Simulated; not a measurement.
# RhMn3N, a composed functional: a self-consistent calculation at fixed positions

Program: an electronic-structure code (development build), plane waves with its own PAW datasets. The cell is a known structure type with other elements put in, at an estimated volume. It was generated, and needn't be a real material.

## Input

Lengths are in Å, energies in eV and positions fractional. Keys for the starting density, mixing and convergence are left out.

```yaml
crystal:
  lattice:
    - [3.938024, 0.0, 0.0]
    - [0.0, 3.938024, 0.0]
    - [0.0, 0.0, 3.938024]
  atoms:
    - { symbol: Rh, position: [0.0, 0.0, 0.0], spin: 1.0 }
    - { symbol: Mn, position: [0.0, 0.5, 0.5], spin: 4.5 }
    - { symbol: Mn, position: [0.5, 0.0, 0.5], spin: 4.5 }
    - { symbol: Mn, position: [0.5, 0.5, 0.0], spin: 4.5 }
    - { symbol: "N", position: [0.5, 0.5, 0.5], spin: 0.0 }
kpoints:
  mp_grid: { grid: [5, 5, 5], shift: [0, 0, 0] }
magnetization:
  spin_polarized: true
scf:
  occupations: { method: fermi_dirac, width: 0.0165 }
hamiltonian:
  pseudopotentials: { kind: paw }
  xc:
    exchange: pbe
    correlation: pbe
    exx: [{ coeff: 0.194, omega: 0.453 }, { coeff: 0.077 }]
basis:
  ecutwfc: 420
```

## Result

- Free energy: -18484.4787 eV per cell, -3696.8957 eV per atom (its zero depends on the PAW datasets)
- Energy extrapolated to zero smearing: -18484.4787 eV per cell
- Valence electrons: 67
- k-points at the start of the run: 10
- Spin: collinear
- Total spin moment of the cell: about 4.0 μB

Electrons near each atom are the smooth valence density's integral over a sphere (radii in Å: Rh 1.40, Mn 1.40, N 1.02). The spheres may overlap, only waves up to 11 Å⁻¹ are summed, and the values aren't ionic charges. The spin moments are the program's own, from other spheres that don't overlap.

| Atom | Electrons | Spin moment, μB |
|---|---|---|
| Rh 1 | 16.35 | 0.18 |
| Mn 2 | 14.77 | -3.35 |
| Mn 3 | 14.76 | 3.36 |
| Mn 4 | 14.76 | 3.36 |
| N 5 | 5.22 | -0.04 |

Long-wave Fourier components of the smooth valence density, as its integral over the cell times exp(-iG·r), in electrons:

| h k l | d, Å | Re | Im |
|---|---|---|---|
| 0 0 1 | 3.938 | -2.87 | 0.00 |
| 0 1 0 | 3.938 | -2.87 | 0.00 |
| 1 0 0 | 3.938 | -2.87 | 0.00 |
| 0 1 1 | 2.785 | 3.38 | 0.00 |
| 0 1 -1 | 2.785 | 3.38 | 0.00 |
| 1 0 1 | 2.785 | 3.37 | 0.00 |
| 1 0 -1 | 2.785 | 3.37 | 0.00 |
| 1 1 0 | 2.785 | 3.37 | 0.00 |
| 1 -1 0 | 2.785 | 3.37 | 0.00 |
| 1 1 1 | 2.274 | 30.7 | 0.00 |
| 1 1 -1 | 2.274 | 30.7 | 0.00 |
| 1 -1 1 | 2.274 | 30.7 | 0.00 |
| 1 -1 -1 | 2.274 | 30.7 | 0.00 |
| 0 0 2 | 1.969 | 30.8 | 0.00 |

This state isn't known to be the ground state.
